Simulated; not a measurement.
# CdK4P2, LDA: a self-consistent calculation at fixed positions

Program: an electronic-structure code (development build), plane waves with its own PAW datasets. The cell is a known structure type with other elements put in, at an estimated volume, with no exact symmetry. It was generated, and needn't be a real material.

## Input

Lengths are in Å, energies in eV and positions fractional. Keys for the starting density, mixing and convergence are left out.

```yaml
crystal:
  lattice:
    - [3.01879151, 5.61429239, -0.08949504]
    - [-3.25495176, 5.75063891, -0.00767666]
    - [-3.30577483, 1.87349923, 10.62439522]
  atoms:
    - { symbol: Cd, position: [0.021895, 0.036688, 0.014316] }
    - { symbol: K, position: [0.378299, 0.220319, 0.178827] }
    - { symbol: K, position: [0.624555, 0.796469, 0.831558] }
    - { symbol: P, position: [0.101064, 0.772519, 0.259118] }
    - { symbol: P, position: [0.891923, 0.233241, 0.721989] }
    - { symbol: K, position: [0.20133, 0.592336, 0.641825] }
    - { symbol: K, position: [0.790599, 0.393735, 0.399975] }
kpoints:
  mp_grid: { grid: [4, 4, 2], shift: [0.5, 0.0, 0.5] }
magnetization:
  spin_polarized: false
scf:
  occupations: { method: fermi_dirac }
  lower_state_search: "off"
hamiltonian:
  pseudopotentials: { kind: paw }
  xc: lda
basis:
  ecutwfc: 420
```

## Result

- Free energy: -15554.1627 eV per cell, -2222.0232 eV per atom (its zero depends on the PAW datasets)
- Energy extrapolated to zero smearing: -15554.1451 eV per cell
- Valence electrons: 66
- k-points at the start of the run: 16
- Spin: not polarised

Electrons near each atom are the smooth valence density's integral over a sphere (radii in Å: Cd 1.40, K 1.40, P 1.39). The spheres may overlap, only waves up to 11 Å⁻¹ are summed, and the values aren't ionic charges.

| Atom | Electrons |
|---|---|
| Cd 1 | 18.60 |
| K 2 | 7.78 |
| K 3 | 7.78 |
| P 4 | 4.04 |
| P 5 | 3.99 |
| K 6 | 7.78 |
| K 7 | 7.78 |

Long-wave Fourier components of the smooth valence density, as its integral over the cell times exp(-iG·r), in electrons:

| h k l | d, Å | Re | Im |
|---|---|---|---|
| 0 0 1 | 10.596 | 13.8 | -0.43 |
| 1 1 0 | 5.607 | 14.8 | -5.26 |
| 0 1 1 | 5.519 | 16.3 | -4.52 |
| 1 1 1 | 5.317 | 8.90 | -6.66 |
| 0 0 2 | 5.298 | 1.85 | -3.73 |
| 1 0 0 | 5.288 | 17.1 | -2.04 |
| 0 1 0 | 5.250 | 9.70 | -4.62 |
| 1 0 -1 | 5.153 | 13.2 | -2.76 |
| 1 1 -1 | 4.659 | 4.30 | -2.82 |
| 0 1 2 | 4.603 | 7.58 | -6.91 |
| 1 0 1 | 4.399 | 4.99 | -4.14 |
| 1 1 2 | 4.198 | 32.0 | -12.8 |
| 1 0 -2 | 4.175 | 34.7 | 5.41 |
| 0 1 -1 | 4.168 | 34.3 | 0.16 |

This state isn't known to be the ground state.
